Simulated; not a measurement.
# Pb8Pt2, a composed functional: a self-consistent calculation at fixed positions

Program: an electronic-structure code (development build), plane waves with its own PAW datasets. The cell is a slab in vacuum. It was generated, and needn't be a real material.

## Input

Lengths are in Å, energies in eV and positions fractional. Keys for the starting density, mixing and convergence are left out.

```yaml
crystal:
  lattice:
    - [6.144742, 0.0, 0.0]
    - [0.109954, -6.471207, 0.0]
    - [0.0, 0.0, 22.61455596]
  atoms:
    - { symbol: Pb, position: [0.217543, 0.655193, 0.52646447] }
    - { symbol: Pb, position: [0.212566, 0.134829, 0.57175915] }
    - { symbol: Pb, position: [0.241053, 0.306586, 0.42318518] }
    - { symbol: Pb, position: [0.258156, 0.810543, 0.37586411] }
    - { symbol: Pb, position: [0.717161, 0.311744, 0.52894897] }
    - { symbol: Pb, position: [0.710927, 0.795333, 0.57149914] }
    - { symbol: Pb, position: [0.730478, 0.65432, 0.41821618] }
    - { symbol: Pb, position: [0.736679, 0.153256, 0.37825287] }
    - { symbol: Pt, position: [0.987881, 0.972717, 0.47402913] }
    - { symbol: Pt, position: [0.959856, 0.461171, 0.62413589] }
kpoints:
  mp_grid: { grid: [3, 3, 1], shift: [0.0, 0.0, 0.0] }
magnetization:
  spin_polarized: false
scf:
  occupations: { method: fermi_dirac }
  lower_state_search: "off"
hamiltonian:
  pseudopotentials: { kind: paw }
  xc:
    exchange: { pbe: { weight: 1.0, kappa: 1.12, mu: 0.1431 } }
    correlation: pbesol
efield:
  axis: 3
  dipole_correction: true
basis:
  ecutwfc: 420
```

## Result

- Free energy: -119189.9142 eV per cell, -11918.9914 eV per atom (its zero depends on the PAW datasets)
- Energy extrapolated to zero smearing: -119189.8323 eV per cell
- Valence electrons: 148
- k-points at the start of the run: 5
- Spin: not polarised

Electrons near each atom are the smooth valence density's integral over a sphere (radii in Å: Pb 1.40, Pt 1.40). The spheres may overlap, only waves up to 11 Å⁻¹ are summed, and the values aren't ionic charges.

| Atom | Electrons |
|---|---|
| Pb 1 | 12.02 |
| Pb 2 | 11.99 |
| Pb 3 | 11.98 |
| Pb 4 | 11.94 |
| Pb 5 | 12.00 |
| Pb 6 | 11.96 |
| Pb 7 | 11.99 |
| Pb 8 | 11.95 |
| Pt 9 | 17.00 |
| Pt 10 | 16.82 |

Long-wave Fourier components of the smooth valence density, as the integral over the cell of the density times exp(-iG·r), in electrons:

| h k l | d, Å | Re | Im |
|---|---|---|---|
| 0 0 1 | 22.615 | -126 | -6.02 |
| 0 0 2 | 11.307 | 73.1 | 7.20 |
| 0 0 3 | 7.538 | -15.1 | -2.32 |
| 0 1 0 | 6.471 | 0.54 | 0.10 |
| 0 1 1 | 6.221 | 1.04 | -13.6 |
| 0 1 -1 | 6.221 | -5.15 | 12.5 |
| 1 0 0 | 6.144 | 28.7 | 5.04 |
| 1 0 1 | 5.929 | -26.9 | 5.76 |
| 1 0 -1 | 5.929 | -21.8 | -13.3 |
| 0 0 4 | 5.654 | -22.9 | -5.74 |
| 0 1 2 | 5.617 | 1.69 | 18.7 |
| 0 1 -2 | 5.617 | 9.54 | -15.6 |
| 1 0 2 | 5.398 | 17.5 | -11.2 |
| 1 0 -2 | 5.398 | 10.7 | 12.7 |

This state isn't known to be the ground state.
